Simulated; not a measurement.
# PdH2Br6, r2SCAN: a self-consistent calculation at fixed positions

Program: an electronic-structure code (development build), plane waves with its own PAW datasets. The cell is a known structure type with other elements put in, then strained and with its atoms displaced. It was generated, and needn't be a real material.

## Input

Lengths are in Å, energies in eV and positions fractional. Keys for the starting density, mixing and convergence are left out.

```yaml
crystal:
  lattice:
    - [-0.061227, 4.626002, 4.466599]
    - [4.537909, -0.043831, 4.449203]
    - [4.440398, 4.511094, 0.05368]
  atoms:
    - { symbol: Pd, position: [0.981343, 0.030286, 0.007016] }
    - { symbol: H, position: [0.242496, 0.257877, 0.257527] }
    - { symbol: H, position: [0.773649, 0.768408, 0.714696] }
    - { symbol: Br, position: [0.724444, 0.263964, 0.263715] }
    - { symbol: Br, position: [0.297736, 0.719403, 0.251857] }
    - { symbol: Br, position: [0.269351, 0.748561, 0.74792] }
    - { symbol: Br, position: [0.736889, 0.241848, 0.779556] }
    - { symbol: Br, position: [0.267762, 0.241909, 0.763391] }
    - { symbol: Br, position: [0.7137, 0.765301, 0.277041] }
kpoints:
  mp_grid: { grid: [4, 4, 4], shift: [0.5, 0.5, 0.5] }
magnetization:
  spin_polarized: false
scf:
  occupations: { method: fermi_dirac, width: 0.0399 }
  lower_state_search: "off"
hamiltonian:
  pseudopotentials: { kind: paw }
  xc: r2scan
basis:
  ecutwfc: 500
```

## Result

- Free energy: -23766.0916 eV per cell, -2640.6768 eV per atom (its zero depends on the PAW datasets)
- Energy extrapolated to zero smearing: -23766.0664 eV per cell
- Valence electrons: 62
- k-points at the start of the run: 32
- Spin: not polarised

Electrons near each atom are the smooth valence density's integral over a sphere (radii in Å: Pd 1.40, H 0.66, Br 1.40). The spheres may overlap, only waves up to 11 Å⁻¹ are summed, and the values aren't ionic charges.

| Atom | Electrons |
|---|---|
| Pd 1 | 18.06 |
| H 2 | 0.39 |
| H 3 | 0.39 |
| Br 4 | 6.24 |
| Br 5 | 5.99 |
| Br 6 | 6.05 |
| Br 7 | 6.28 |
| Br 8 | 6.24 |
| Br 9 | 6.12 |

Long-wave Fourier components of the smooth valence density, as its integral over the cell times exp(-iG·r), in electrons:

| h k l | d, Å | Re | Im |
|---|---|---|---|
| 1 0 0 | 5.282 | 10.2 | 1.83 |
| 0 1 0 | 5.256 | 14.6 | -2.96 |
| 1 1 1 | 5.192 | 14.7 | -1.72 |
| 0 0 1 | 5.109 | 14.9 | -0.69 |
| 1 0 1 | 4.588 | 22.5 | 2.16 |
| 0 1 1 | 4.518 | 21.6 | -3.83 |
| 1 1 0 | 4.431 | 21.9 | -1.24 |
| 1 -1 0 | 3.277 | 6.42 | 5.38 |
| 2 1 1 | 3.213 | 6.99 | 1.11 |
| 1 2 1 | 3.177 | 6.23 | -2.27 |
| 1 1 2 | 3.164 | 6.60 | -1.47 |
| 0 1 -1 | 3.162 | 6.79 | -4.01 |
| 1 0 -1 | 3.150 | 6.59 | 0.25 |
| 2 0 1 | 2.791 | 9.56 | 1.60 |

This state isn't known to be the ground state.
